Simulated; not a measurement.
# Ge4Ru4Ca4, PBE with spin-orbit coupling: a self-consistent calculation at fixed positions

Program: an electronic-structure code (development build), plane waves with its own PAW datasets. The cell is a known structure type with other elements put in, then strained and with its atoms displaced. It was generated, and needn't be a real material.

## Input

Lengths are in Å, energies in eV and positions fractional. Keys for the starting density, mixing and convergence are left out.

```yaml
crystal:
  lattice:
    - [6.780928, -0.118836, -0.21143]
    - [-0.074378, 4.287316, 0.034002]
    - [-0.235191, 0.060431, 7.809537]
  atoms:
    - { symbol: Ge, position: [0.793638, 0.239047, 0.607152] }
    - { symbol: Ge, position: [0.711271, 0.739905, 0.107623] }
    - { symbol: Ge, position: [0.290219, 0.26078, 0.893192] }
    - { symbol: Ge, position: [0.21656, 0.739107, 0.387772] }
    - { symbol: Ru, position: [0.162694, 0.251559, 0.568209] }
    - { symbol: Ru, position: [0.349938, 0.769332, 0.0663] }
    - { symbol: Ru, position: [0.670306, 0.221052, 0.940345] }
    - { symbol: Ru, position: [0.843553, 0.758082, 0.447925] }
    - { symbol: Ca, position: [0.518212, 0.261679, 0.31017] }
    - { symbol: Ca, position: [0.985731, 0.773091, 0.796966] }
    - { symbol: Ca, position: [0.014097, 0.243054, 0.197917] }
    - { symbol: Ca, position: [0.500335, 0.761344, 0.6974] }
kpoints:
  mp_grid: { grid: [3, 4, 3], shift: [0.5, 0.0, 0.0] }
magnetization:
  noncollinear: true
  spin_orbit: true
scf:
  occupations: { method: fermi_dirac }
hamiltonian:
  pseudopotentials: { kind: paw_fr }
  xc: pbe
basis:
  ecutwfc: 420
```

## Result

- Free energy: -47972.9565 eV per cell, -3997.7464 eV per atom (its zero depends on the PAW datasets)
- Energy extrapolated to zero smearing: -47972.7948 eV per cell
- Valence electrons: 160
- k-points at the start of the run: 19
- Spin: spinor wavefunctions, with every site's spin moment under 0.01 μB

Electrons near each atom are the smooth valence density's integral over a sphere (radii in Å: Ge 1.40, Ru 1.40, Ca 1.40). The spheres may overlap, only waves up to 11 Å⁻¹ are summed, and the values aren't ionic charges.

| Atom | Electrons |
|---|---|
| Ge 1 | 13.24 |
| Ge 2 | 13.23 |
| Ge 3 | 13.15 |
| Ge 4 | 13.11 |
| Ru 5 | 15.16 |
| Ru 6 | 15.18 |
| Ru 7 | 15.17 |
| Ru 8 | 15.19 |
| Ca 9 | 8.61 |
| Ca 10 | 8.65 |
| Ca 11 | 8.60 |
| Ca 12 | 8.60 |

Long-wave Fourier components of the smooth valence density, as its integral over the cell times exp(-iG·r), in electrons:

| h k l | d, Å | Re | Im |
|---|---|---|---|
| 0 0 1 | 7.798 | -0.66 | 0.69 |
| 1 0 0 | 6.769 | -0.03 | 1.54 |
| 1 0 -1 | 5.273 | -24.4 | -1.23 |
| 1 0 1 | 4.964 | -26.3 | 1.98 |
| 0 1 0 | 4.285 | 4.13 | 0.04 |
| 0 0 2 | 3.899 | 21.2 | -2.20 |
| 0 1 1 | 3.778 | 21.6 | 2.20 |
| 0 1 -1 | 3.733 | -17.4 | -2.70 |
| 1 -1 0 | 3.678 | 0.71 | 4.35 |
| 1 1 0 | 3.566 | -0.49 | 1.19 |
| 1 0 -2 | 3.471 | -13.4 | 3.05 |
| 1 -1 -1 | 3.386 | -1.31 | -1.32 |
| 2 0 0 | 3.384 | -30.2 | 1.45 |
| 1 0 2 | 3.293 | 12.5 | 1.20 |

This state isn't known to be the ground state.
